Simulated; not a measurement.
# Ga2CdS4, r2SCAN: a self-consistent calculation at fixed positions

Program: an electronic-structure code (development build), plane waves with its own PAW datasets. The cell is strained, with displaced atoms. It was generated, and needn't be a real material.

## Input

Lengths are in Å, energies in eV and positions fractional. Keys for the starting density, mixing and convergence are left out.

```yaml
crystal:
  lattice:
    - [0.005629, 5.566652, -0.031346]
    - [5.611737, 0.005629, 0.108538]
    - [2.710637, 2.814457, -4.909101]
  atoms:
    - { symbol: Ga, position: [0.420981, 0.479142, 0.060089] }
    - { symbol: Ga, position: [0.712987, 0.261205, 0.547231] }
    - { symbol: Cd, position: [0.978955, 0.001629, 0.022008] }
    - { symbol: S, position: [0.378027, 0.399408, 0.752786] }
    - { symbol: S, position: [0.61063, 0.128357, 0.267313] }
    - { symbol: S, position: [0.889344, 0.873705, 0.733561] }
    - { symbol: S, position: [0.093993, 0.569992, 0.304583] }
kpoints:
  mp_grid: { grid: [4, 4, 4], shift: [0.0, 0.0, 0.0] }
magnetization:
  spin_polarized: false
scf:
  occupations: { method: tetrahedron }
  lower_state_search: "off"
hamiltonian:
  pseudopotentials: { kind: paw }
  xc: r2scan
basis:
  ecutwfc: 500
```

## Result

- Free energy: -19476.0967 eV per cell, -2782.2995 eV per atom (its zero depends on the PAW datasets)
- Valence electrons: 70
- k-points at the start of the run: 36
- Spin: not polarised

Electrons near each atom are the smooth valence density's integral over a sphere (radii in Å: Ga 1.40, Cd 1.40, S 1.32). The spheres may overlap, only waves up to 11 Å⁻¹ are summed, and the values aren't ionic charges.

| Atom | Electrons |
|---|---|
| Ga 1 | 12.36 |
| Ga 2 | 12.43 |
| Cd 3 | 18.95 |
| S 4 | 5.55 |
| S 5 | 5.45 |
| S 6 | 5.27 |
| S 7 | 5.67 |

Long-wave Fourier components of the smooth valence density, as the integral over the cell of the density times exp(-iG·r), in electrons:

| h k l | d, Å | Re | Im |
|---|---|---|---|
| 0 1 0 | 4.963 | 3.89 | -13.3 |
| 0 0 1 | 4.945 | 14.0 | -2.89 |
| 1 0 1 | 4.875 | 4.73 | -11.9 |
| 1 0 0 | 4.827 | 5.04 | 7.80 |
| 0 1 1 | 4.799 | 8.55 | 9.89 |
| 1 1 1 | 3.955 | 15.2 | 4.86 |
| 1 -1 0 | 3.946 | 15.1 | 3.11 |
| 1 -1 1 | 3.139 | 33.4 | 11.1 |
| 1 1 0 | 3.119 | 29.3 | 19.4 |
| 1 1 2 | 3.060 | 29.7 | -17.9 |
| 1 -1 -1 | 3.032 | 28.2 | 4.25 |
| 0 1 -1 | 2.892 | 4.70 | 5.34 |
| 1 0 2 | 2.851 | 8.59 | 8.64 |
| 1 0 -1 | 2.822 | 10.2 | -10.5 |

This state isn't known to be the ground state.
